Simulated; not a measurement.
# La2In4P4, PBE: a self-consistent calculation at fixed positions

Program: an electronic-structure code (development build), plane waves with its own PAW datasets. The cell is a known structure type with other elements put in, then strained and with its atoms displaced. It was generated, and needn't be a real material.

## Input

Lengths are in Å, energies in eV and positions fractional. Keys for the starting density, mixing and convergence are left out.

```yaml
crystal:
  lattice:
    - [2.154959, 3.642649, 0.025759]
    - [-2.028999, 3.569926, -0.039647]
    - [0.284529, -0.03488, 17.71901]
  atoms:
    - { symbol: La, position: [0.079054, 0.966152, 0.505762] }
    - { symbol: La, position: [0.988557, 0.971928, 0.995801] }
    - { symbol: In, position: [0.715657, 0.615258, 0.334367] }
    - { symbol: In, position: [0.253519, 0.23248, 0.839696] }
    - { symbol: In, position: [0.677707, 0.792633, 0.186127] }
    - { symbol: In, position: [0.384298, 0.21619, 0.692299] }
    - { symbol: P, position: [0.342091, 0.37547, 0.389132] }
    - { symbol: P, position: [0.686425, 0.635036, 0.886482] }
    - { symbol: P, position: [0.347855, 0.337946, 0.112949] }
    - { symbol: P, position: [0.667237, 0.721145, 0.603291] }
kpoints:
  mp_grid: { grid: [5, 5, 1], shift: [0.5, 0.0, 0.0] }
magnetization:
  spin_polarized: false
scf:
  occupations: { method: gaussian, width: 0.0142 }
  lower_state_search: "off"
hamiltonian:
  pseudopotentials: { kind: paw }
  xc: pbe
basis:
  ecutwfc: 420
```

## Result

- Free energy: -37917.7811 eV per cell, -3791.7781 eV per atom (its zero depends on the PAW datasets)
- Energy extrapolated to zero smearing: -37917.7807 eV per cell
- Valence electrons: 94
- k-points at the start of the run: 13
- Spin: not polarised

Electrons near each atom are the smooth valence density's integral over a sphere (radii in Å: La 1.40, In 1.40, P 1.39). The spheres may overlap, only waves up to 11 Å⁻¹ are summed, and the values aren't ionic charges.

| Atom | Electrons |
|---|---|
| La 1 | 8.23 |
| La 2 | 8.19 |
| In 3 | 11.56 |
| In 4 | 11.75 |
| In 5 | 11.50 |
| In 6 | 11.51 |
| P 7 | 4.59 |
| P 8 | 4.78 |
| P 9 | 4.50 |
| P 10 | 4.60 |

Long-wave Fourier components of the smooth valence density, as its integral over the cell times exp(-iG·r), in electrons:

| h k l | d, Å | Re | Im |
|---|---|---|---|
| 0 0 1 | 17.712 | 0.59 | 0.46 |
| 0 0 2 | 8.856 | -5.97 | 4.63 |
| 0 0 3 | 5.904 | -1.26 | 1.75 |
| 0 0 4 | 4.428 | -9.31 | 2.64 |
| 1 0 0 | 3.672 | -7.80 | 0.02 |
| 1 0 1 | 3.614 | 24.3 | -1.20 |
| 1 1 0 | 3.605 | -23.0 | -4.09 |
| 1 0 -1 | 3.578 | -19.2 | -0.53 |
| 0 1 0 | 3.563 | 3.42 | -0.46 |
| 0 0 5 | 3.542 | -1.56 | 3.18 |
| 1 1 -1 | 3.535 | 3.67 | 6.00 |
| 1 1 1 | 3.529 | -9.48 | 0.19 |
| 0 1 -1 | 3.513 | -18.8 | -9.18 |
| 0 1 1 | 3.473 | 25.6 | 4.57 |

This state isn't known to be the ground state.
